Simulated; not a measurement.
# Se2Sc2, r2SCAN: a self-consistent calculation at fixed positions

Program: an electronic-structure code (development build), plane waves with its own PAW datasets. The cell is disordered. It was generated, and needn't be a real material.

## Input

Lengths are in Å, energies in eV and positions fractional. Keys for the starting density, mixing and convergence are left out.

```yaml
crystal:
  lattice:
    - [3.477345, 0.307743, -0.738479]
    - [0.153651, 5.12958, -0.076534]
    - [1.04486, 0.339833, 4.895164]
  atoms:
    - { symbol: Se, position: [0.394301, 0.593431, 0.931474] }
    - { symbol: Se, position: [0.384853, 0.22449, 0.543988] }
    - { symbol: Sc, position: [0.96526, 0.169848, 0.061786] }
    - { symbol: Sc, position: [0.878352, 0.711309, 0.4987] }
kpoints:
  mp_grid: { grid: [5, 4, 4], shift: [0.0, 0.5, 0.5] }
magnetization:
  spin_polarized: false
scf:
  occupations: { method: fermi_dirac }
  lower_state_search: "off"
hamiltonian:
  pseudopotentials: { kind: paw }
  xc: r2scan
basis:
  ecutwfc: 500
```

## Result

- Free energy: -15241.7656 eV per cell, -3810.4414 eV per atom (its zero depends on the PAW datasets)
- Energy extrapolated to zero smearing: -15241.6895 eV per cell
- Valence electrons: 54
- k-points at the start of the run: 40
- Spin: not polarised

Electrons near each atom are the smooth valence density's integral over a sphere (radii in Å: Se 1.40, Sc 1.40). The spheres may overlap, only waves up to 11 Å⁻¹ are summed, and the values aren't ionic charges.

| Atom | Electrons |
|---|---|
| Se 1 | 15.11 |
| Se 2 | 15.08 |
| Sc 3 | 9.35 |
| Sc 4 | 9.34 |

Long-wave Fourier components of the smooth valence density, as the integral over the cell of the density times exp(-iG·r), in electrons:

| h k l | d, Å | Re | Im |
|---|---|---|---|
| 0 1 0 | 5.087 | -7.21 | -5.18 |
| 0 0 1 | 5.008 | -1.38 | 6.14 |
| 0 1 1 | 3.679 | -8.14 | -0.26 |
| 1 0 0 | 3.543 | -6.39 | -8.96 |
| 0 1 -1 | 3.468 | -4.24 | 9.80 |
| 1 1 0 | 3.083 | 1.27 | 6.45 |
| 1 0 -1 | 2.893 | -4.02 | 5.77 |
| 1 0 1 | 2.892 | 6.31 | -10.2 |
| 1 -1 0 | 2.759 | 13.3 | 1.62 |
| 1 1 1 | 2.668 | 21.2 | -11.8 |
| 1 1 -1 | 2.585 | 27.6 | -12.7 |
| 0 2 0 | 2.544 | -13.1 | -19.0 |
| 0 0 2 | 2.504 | 23.4 | -1.42 |
| 1 -1 -1 | 2.450 | -3.71 | 22.9 |

This state isn't known to be the ground state.
